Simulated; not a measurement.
# V4Ca8O8, PBE +U: a self-consistent calculation at fixed positions

Program: an electronic-structure code (development build), plane waves with its own PAW datasets. The cell is a known structure type with other elements put in, at an estimated volume. It was generated, and needn't be a real material.

## Input

Lengths are in Å, energies in eV and positions fractional. Keys for the starting density, mixing and convergence are left out.

```yaml
crystal:
  lattice:
    - [2.96828647, 0.0, 0.0]
    - [2.96828647, -10.67320065, 0.0]
    - [0.0, 0.0, -8.71539405]
  atoms:
    - { symbol: V, position: [0.1219, 0.3781, 0.0], spin: 2.0 }
    - { symbol: V, position: [0.1219, 0.8781, 0.0], spin: 2.0 }
    - { symbol: V, position: [0.8781, 0.1219, 0.5], spin: 2.0 }
    - { symbol: V, position: [0.8781, 0.6219, 0.5], spin: -2.0 }
    - { symbol: Ca, position: [0.3944, 0.1056, 0.1526], spin: 0.0 }
    - { symbol: Ca, position: [0.3944, 0.6056, 0.1526], spin: 0.0 }
    - { symbol: Ca, position: [0.6056, 0.3944, 0.6526], spin: 0.0 }
    - { symbol: Ca, position: [0.6056, 0.8944, 0.6526], spin: 0.0 }
    - { symbol: Ca, position: [0.1479, 0.3521, 0.3306], spin: 0.0 }
    - { symbol: Ca, position: [0.1479, 0.8521, 0.3306], spin: 0.0 }
    - { symbol: Ca, position: [0.8521, 0.1479, 0.8306], spin: 0.0 }
    - { symbol: Ca, position: [0.8521, 0.6479, 0.8306], spin: 0.0 }
    - { symbol: O, position: [0.4799, 0.0201, 0.4099], spin: 0.0 }
    - { symbol: O, position: [0.4799, 0.5201, 0.4099], spin: 0.0 }
    - { symbol: O, position: [0.5201, 0.4799, 0.9099], spin: 0.0 }
    - { symbol: O, position: [0.5201, 0.9799, 0.9099], spin: 0.0 }
    - { symbol: O, position: [0.2795, 0.2205, 0.5922], spin: 0.0 }
    - { symbol: O, position: [0.2795, 0.7205, 0.5922], spin: 0.0 }
    - { symbol: O, position: [0.7205, 0.2795, 0.0922], spin: 0.0 }
    - { symbol: O, position: [0.7205, 0.7795, 0.0922], spin: 0.0 }
kpoints:
  mp_grid: { grid: [6, 2, 2], shift: [0.5, 0.0, 0.5] }
magnetization:
  spin_polarized: true
scf:
  occupations: { method: fermi_dirac, width: 0.0565 }
hamiltonian:
  pseudopotentials: { kind: paw }
  xc: pbe
  hubbard: { projectors: atomic, sites: [{ species: V, l: d, u_eff: 4.14 }] }
basis:
  ecutwfc: 420
```

## Result

- Free energy: -30720.6381 eV per cell, -1536.0319 eV per atom (its zero depends on the PAW datasets)
- Energy extrapolated to zero smearing: -30720.5877 eV per cell
- Valence electrons: 180
- k-points at the start of the run: 12
- Spin: collinear
- Total spin moment of the cell: about 5.1 μB

Electrons near each atom are the smooth valence density's integral over a sphere (radii in Å: V 1.40, Ca 1.40, O 0.95). The spheres may overlap, only waves up to 11 Å⁻¹ are summed, and the values aren't ionic charges. The spin moments are the program's own, from other spheres that don't overlap.

| Atom | Electrons | Spin moment, μB |
|---|---|---|
| V 1 | 12.82 | 1.70 |
| V 2 | 12.80 | 1.57 |
| V 3 | 12.80 | 1.57 |
| V 4 | 12.80 | -1.56 |
| Ca 5 | 8.72 | 0.09 |
| Ca 6 | 8.73 | -0.05 |
| Ca 7 | 8.73 | -0.04 |
| Ca 8 | 8.73 | 0.08 |
| Ca 9 | 8.69 | 0.02 |
| Ca 10 | 8.69 | 0.01 |
| Ca 11 | 8.69 | 0.02 |
| Ca 12 | 8.69 | 0.02 |
| O 13 | 5.74 | -0.01 |
| O 14 | 5.74 | 0.01 |
| O 15 | 5.74 | -0.03 |
| O 16 | 5.74 | -0.01 |
| O 17 | 5.72 | -0.02 |
| O 18 | 5.73 | 0.02 |
| O 19 | 5.73 | -0.02 |
| O 20 | 5.72 | -0.02 |

Long-wave Fourier components of the smooth valence density, as its integral over the cell times exp(-iG·r), in electrons:

| h k l | d, Å | Re | Im |
|---|---|---|---|
| 0 2 0 | 5.337 | 1.27 | 0.01 |
| 0 2 1 | 4.551 | 2.59 | 22.5 |
| 0 2 -1 | 4.551 | -2.58 | 22.5 |
| 0 0 2 | 4.358 | 33.1 | -2.96 |
| 0 1 2 | 4.034 | -0.03 | -0.02 |
| 0 1 -2 | 4.034 | -0.02 | -0.01 |
| 0 2 2 | 3.375 | 3.76 | 21.0 |
| 0 2 -2 | 3.375 | 3.76 | -20.9 |
| 0 3 1 | 3.294 | 0.04 | -0.04 |
| 0 0 3 | 2.905 | 0.05 | 0.00 |
| 1 0 0 | 2.860 | -0.79 | 0.01 |
| 1 2 0 | 2.860 | -0.79 | -0.01 |
| 0 1 3 | 2.803 | -0.04 | -0.04 |
| 0 1 -3 | 2.803 | -0.02 | -0.01 |

A later search on this cell and these settings reached a state 3.5 meV per atom lower, so the state above isn't the ground state.
